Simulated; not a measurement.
# Mg7Yb4, a composed functional +U: a self-consistent calculation at fixed positions

Program: an electronic-structure code (development build), plane waves with its own PAW datasets. The cell is a crystal's, with a point defect. It was generated, and needn't be a real material.

## Input

Lengths are in Å, energies in eV and positions fractional. Keys for the starting density, mixing and convergence are left out.

```yaml
crystal:
  lattice:
    - [6.293462, 0.039616, -0.110327]
    - [-3.112422, 5.373707, 0.033294]
    - [-0.178753, -0.040914, 10.20187]
  atoms:
    - { symbol: Mg, position: [0.830596, 0.660377, 0.250109] }
    - { symbol: Mg, position: [0.178546, 0.886976, 0.751753] }
    - { symbol: Mg, position: [0.315472, 0.158226, 0.258602] }
    - { symbol: Mg, position: [0.781227, 0.131387, 0.228589] }
    - { symbol: Mg, position: [0.703284, 0.810236, 0.753557] }
    - { symbol: Yb, position: [0.323242, 0.658326, 0.056033], spin: 1.0 }
    - { symbol: Yb, position: [0.638922, 0.307223, 0.572926], spin: -1.0 }
    - { symbol: Yb, position: [0.346935, 0.692823, 0.451576], spin: 1.0 }
    - { symbol: Yb, position: [0.665575, 0.326071, 0.947494], spin: -1.0 }
    - { symbol: Mg, position: [0.022876, 0.00147, 0.02493] }
    - { symbol: Mg, position: [0.015685, 0.050947, 0.507861] }
kpoints:
  mp_grid: { grid: [4, 4, 2], shift: [0.5, 0.0, 0.0] }
magnetization:
  spin_polarized: true
scf:
  occupations: { method: fermi_dirac, width: 0.0204 }
hamiltonian:
  pseudopotentials: { kind: paw }
  xc: { exchange: { pbe: 0.18, rpw86: 0.82 }, correlation: vwn5 }
  hubbard:
    projectors: all-electron-ortho-atomic
    sites: [{ species: Yb, l: f, u_eff: 5.47 }]
basis:
  ecutwfc: 420
```

## Result

- Free energy: -69346.8048 eV per cell, -6304.2550 eV per atom (its zero depends on the PAW datasets)
- Energy extrapolated to zero smearing: -69346.7992 eV per cell
- Valence electrons: 166
- k-points at the start of the run: 16
- Spin: collinear, with every site's spin moment under 0.01 μB

Electrons near each atom are the smooth valence density's integral over a sphere (radii in Å: Mg 1.40, Yb 1.40). The spheres may overlap, only waves up to 11 Å⁻¹ are summed, and the values aren't ionic charges.

| Atom | Electrons |
|---|---|
| Mg 1 | 8.89 |
| Mg 2 | 8.89 |
| Mg 3 | 8.92 |
| Mg 4 | 8.91 |
| Mg 5 | 8.88 |
| Yb 6 | 22.05 |
| Yb 7 | 22.06 |
| Yb 8 | 22.05 |
| Yb 9 | 22.06 |
| Mg 10 | 8.92 |
| Mg 11 | 8.88 |

Long-wave Fourier components of the smooth valence density, as its integral over the cell times exp(-iG·r), in electrons:

| h k l | d, Å | Re | Im |
|---|---|---|---|
| 0 0 1 | 10.197 | 1.76 | -7.75 |
| 1 0 0 | 5.463 | -24.2 | 4.75 |
| 1 -1 0 | 5.404 | -18.1 | -10.9 |
| 0 1 0 | 5.393 | -2.53 | 3.60 |
| 0 0 2 | 5.098 | 35.3 | -9.62 |
| 1 0 -1 | 4.886 | 21.4 | 7.26 |
| 1 -1 -1 | 4.828 | -20.1 | -0.51 |
| 0 1 -1 | 4.783 | -11.2 | -2.40 |
| 0 1 1 | 4.752 | 1.25 | 2.87 |
| 1 0 1 | 4.748 | -11.5 | -1.81 |
| 1 -1 1 | 4.724 | 18.3 | -2.73 |
| 1 0 -2 | 3.793 | -19.4 | -12.2 |
| 1 -1 -2 | 3.758 | -22.4 | 13.0 |
| 0 1 -2 | 3.719 | -17.6 | -5.81 |

This state isn't known to be the ground state.
